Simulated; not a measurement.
# Ba4Ge2Li8, PBE: a self-consistent calculation at fixed positions

Program: an electronic-structure code (development build), plane waves with its own PAW datasets. The cell is a known structure type with other elements put in, then strained and with its atoms displaced. It was generated, and needn't be a real material.

## Input

Lengths are in Å, energies in eV and positions fractional. Keys for the starting density, mixing and convergence are left out.

```yaml
crystal:
  lattice:
    - [6.106103, 0.01937, -0.031405]
    - [0.019642, 6.208899, -0.019716]
    - [-2.663602, -0.032415, 7.506871]
  atoms:
    - { symbol: Ba, position: [0.282554, 0.251224, 0.069018] }
    - { symbol: Ba, position: [0.705519, 0.749586, 0.929645] }
    - { symbol: Ba, position: [0.226914, 0.218756, 0.550257] }
    - { symbol: Ba, position: [0.787428, 0.763586, 0.454705] }
    - { symbol: Ge, position: [0.792258, 0.252548, 0.706653] }
    - { symbol: Ge, position: [0.198416, 0.752532, 0.296952] }
    - { symbol: Li, position: [0.621469, 0.245283, 0.459735] }
    - { symbol: Li, position: [0.3664, 0.740145, 0.579914] }
    - { symbol: Li, position: [0.002953, 0.472905, 0.228787] }
    - { symbol: Li, position: [0.999208, 0.988272, 0.779846] }
    - { symbol: Li, position: [0.018561, 0.519558, 0.758046] }
    - { symbol: Li, position: [0.969657, 0.011977, 0.228038] }
    - { symbol: Li, position: [0.592712, 0.256643, 0.872721] }
    - { symbol: Li, position: [0.423622, 0.740938, 0.14066] }
kpoints:
  mp_grid: { grid: [3, 3, 3], shift: [0.0, 0.0, 0.5] }
magnetization:
  spin_polarized: false
scf:
  occupations: { method: gaussian, width: 0.0868 }
  lower_state_search: "off"
hamiltonian:
  pseudopotentials: { kind: paw }
  xc: pbe
basis:
  ecutwfc: 420
```

## Result

- Free energy: -34017.5754 eV per cell, -2429.8268 eV per atom (its zero depends on the PAW datasets)
- Energy extrapolated to zero smearing: -34017.5629 eV per cell
- Valence electrons: 92
- k-points at the start of the run: 14
- Spin: not polarised

Electrons near each atom are the smooth valence density's integral over a sphere (radii in Å: Ba 1.40, Ge 1.40, Li 1.40). The spheres may overlap, only waves up to 11 Å⁻¹ are summed, and the values aren't ionic charges.

| Atom | Electrons |
|---|---|
| Ba 1 | 7.49 |
| Ba 2 | 7.49 |
| Ba 3 | 7.52 |
| Ba 4 | 7.53 |
| Ge 5 | 13.41 |
| Ge 6 | 13.31 |
| Li 7 | 3.41 |
| Li 8 | 2.99 |
| Li 9 | 3.18 |
| Li 10 | 3.29 |
| Li 11 | 3.14 |
| Li 12 | 3.23 |
| Li 13 | 3.15 |
| Li 14 | 3.08 |

Long-wave Fourier components of the smooth valence density, as its integral over the cell times exp(-iG·r), in electrons:

| h k l | d, Å | Re | Im |
|---|---|---|---|
| 0 0 1 | 7.493 | -8.14 | 0.86 |
| 0 1 0 | 6.209 | 1.73 | -0.02 |
| 1 0 0 | 5.744 | 8.83 | 0.21 |
| 1 0 -1 | 5.559 | 18.4 | 1.46 |
| 0 1 -1 | 4.796 | -23.8 | -0.17 |
| 0 1 1 | 4.766 | 20.8 | -0.64 |
| 1 1 0 | 4.224 | 6.78 | 0.61 |
| 1 -1 0 | 4.208 | -5.74 | -0.71 |
| 1 1 -1 | 4.159 | -12.9 | -1.25 |
| 1 -1 -1 | 4.124 | 11.8 | 2.60 |
| 1 0 1 | 3.957 | -26.2 | -0.64 |
| 1 0 -2 | 3.779 | -10.0 | -0.72 |
| 0 0 2 | 3.747 | -10.4 | -0.64 |
| 1 -1 1 | 3.338 | 2.59 | 0.94 |

This state isn't known to be the ground state.
